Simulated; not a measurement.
# Mn6Ge6Zr, PBEsol: a self-consistent calculation at fixed positions

Program: an electronic-structure code (development build), plane waves with its own PAW datasets. The cell is a slab in vacuum. It was generated, and needn't be a real material.

## Input

Lengths are in Å, energies in eV and positions fractional. Keys for the starting density, mixing and convergence are left out.

```yaml
crystal:
  lattice:
    - [8.327351, 0.0, 0.0]
    - [0.350175, -5.221509, 0.0]
    - [0.0, 0.0, 20.27508397]
  atoms:
    - { symbol: Mn, position: [0.247786, 0.658657, 0.45973226] }
    - { symbol: Mn, position: [0.25995, 0.161039, 0.46213422] }
    - { symbol: Mn, position: [0.279906, 0.921741, 0.57014647] }
    - { symbol: Mn, position: [0.766364, 0.922786, 0.57145561] }
    - { symbol: Mn, position: [0.746099, 0.17471, 0.46742768] }
    - { symbol: Mn, position: [0.729187, 0.647428, 0.45791516] }
    - { symbol: Ge, position: [0.507602, 0.401872, 0.42302019] }
    - { symbol: Ge, position: [0.521828, 0.933779, 0.49246082] }
    - { symbol: Zr, position: [0.522635, 0.43383, 0.57040846] }
    - { symbol: Ge, position: [0.155859, 0.446399, 0.58076623] }
    - { symbol: Ge, position: [0.869746, 0.40538, 0.57280241] }
    - { symbol: Ge, position: [0.001471, 0.435901, 0.41923378] }
    - { symbol: Ge, position: [0.000135, 0.906936, 0.49561429] }
kpoints:
  mp_grid: { grid: [2, 4, 1], shift: [0.0, 0.0, 0.0] }
magnetization:
  spin_polarized: false
scf:
  occupations: { method: fermi_dirac }
  lower_state_search: "off"
hamiltonian:
  pseudopotentials: { kind: paw }
  xc: pbesol
efield:
  axis: 3
  dipole_correction: true
  amplitude: -0.255
basis:
  ecutwfc: 420
```

## Result

- Free energy: -52851.1260 eV per cell, -4065.4712 eV per atom (its zero depends on the PAW datasets)
- Energy extrapolated to zero smearing: -52850.6846 eV per cell
- Valence electrons: 186
- k-points at the start of the run: 6
- Spin: not polarised

Electrons near each atom are the smooth valence density's integral over a sphere (radii in Å: Mn 1.40, Ge 1.40, Zr 1.40). The spheres may overlap, only waves up to 11 Å⁻¹ are summed, and the values aren't ionic charges.

| Atom | Electrons |
|---|---|
| Mn 1 | 14.46 |
| Mn 2 | 14.47 |
| Mn 3 | 14.21 |
| Mn 4 | 14.32 |
| Mn 5 | 14.72 |
| Mn 6 | 14.61 |
| Ge 7 | 13.00 |
| Ge 8 | 13.28 |
| Zr 9 | 9.79 |
| Ge 10 | 12.82 |
| Ge 11 | 12.92 |
| Ge 12 | 12.74 |
| Ge 13 | 12.99 |

Long-wave Fourier components of the smooth valence density, as the integral over the cell of the density times exp(-iG·r), in electrons:

| h k l | d, Å | Re | Im |
|---|---|---|---|
| 0 0 1 | 20.275 | -172 | 2.40 |
| 0 0 2 | 10.137 | 133 | -2.03 |
| 1 0 0 | 8.309 | 1.79 | 2.59 |
| 1 0 1 | 7.688 | -0.82 | 0.53 |
| 1 0 -1 | 7.688 | -1.31 | -6.00 |
| 0 0 3 | 6.758 | -81.3 | -2.60 |
| 1 0 2 | 6.426 | -1.07 | -2.82 |
| 1 0 -2 | 6.426 | -0.62 | 9.03 |
| 1 0 3 | 5.243 | 3.08 | 4.01 |
| 1 0 -3 | 5.243 | 3.46 | -10.9 |
| 0 1 0 | 5.221 | -8.50 | -3.61 |
| 0 0 4 | 5.069 | 28.7 | 11.2 |
| 0 1 1 | 5.056 | 1.35 | 8.48 |
| 0 1 -1 | 5.056 | 8.08 | -4.53 |

This state isn't known to be the ground state. Spin polarisation was switched off, and a magnetic state may lie much lower.
